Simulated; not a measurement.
# Au2Ti, r2SCAN: a self-consistent calculation at fixed positions

Program: an electronic-structure code (development build), plane waves with its own PAW datasets. The cell is a known structure type with other elements put in, at an estimated volume. It was generated, and needn't be a real material.

## Input

Lengths are in Å, energies in eV and positions fractional. Keys for the starting density, mixing and convergence are left out.

```yaml
crystal:
  lattice:
    - [-1.952225, 1.952225, 2.608877]
    - [1.952225, -1.952225, 2.608877]
    - [1.952225, 1.952225, -2.608877]
  atoms:
    - { symbol: Au, position: [0.75, 0.25, 0.5] }
    - { symbol: Au, position: [0.25, 0.75, 0.5] }
    - { symbol: Ti, position: [0.0, 0.0, 0.0] }
kpoints:
  mp_grid: { grid: [6, 6, 6], shift: [0.0, 0.0, 0.0] }
magnetization:
  spin_polarized: false
scf:
  occupations: { method: fermi_dirac }
  lower_state_search: "off"
hamiltonian:
  pseudopotentials: { kind: paw }
  xc: r2scan
basis:
  ecutwfc: 500
```

## Result

- Free energy: -28826.5393 eV per cell, -9608.8464 eV per atom (its zero depends on the PAW datasets)
- Energy extrapolated to zero smearing: -28826.5097 eV per cell
- Valence electrons: 50
- k-points at the start of the run: 30
- Spin: not polarised

Electrons near each atom are the smooth valence density's integral over a sphere (radii in Å: Au 1.40, Ti 1.40). The spheres may overlap, only waves up to 11 Å⁻¹ are summed, and the values aren't ionic charges.

| Atom | Electrons |
|---|---|
| Au 1 | 18.78 |
| Au 2 | 18.78 |
| Ti 3 | 12.66 |

Long-wave Fourier components of the smooth valence density, as its integral over the cell times exp(-iG·r), in electrons:

| h k l | d, Å | Re | Im |
|---|---|---|---|
| 0 1 0 | 3.126 | 7.61 | 0.00 |
| 0 1 -1 | 3.126 | 7.61 | 0.00 |
| 1 0 0 | 3.126 | 7.61 | 0.00 |
| 1 0 -1 | 3.126 | 7.61 | 0.00 |
| 0 0 1 | 2.761 | -14.8 | 0.00 |
| 1 -1 0 | 2.761 | -14.8 | 0.00 |
| 1 1 -1 | 2.609 | -13.8 | 0.00 |
| 1 -1 1 | 1.952 | 18.2 | 0.00 |
| 1 -1 -1 | 1.952 | 18.2 | 0.00 |
| 0 2 -1 | 1.896 | 17.3 | 0.00 |
| 1 1 0 | 1.896 | 17.3 | 0.00 |
| 1 1 -2 | 1.896 | 17.3 | 0.00 |
| 2 0 -1 | 1.896 | 17.3 | 0.00 |
| 0 1 1 | 1.656 | 3.56 | 0.00 |

This state isn't known to be the ground state.
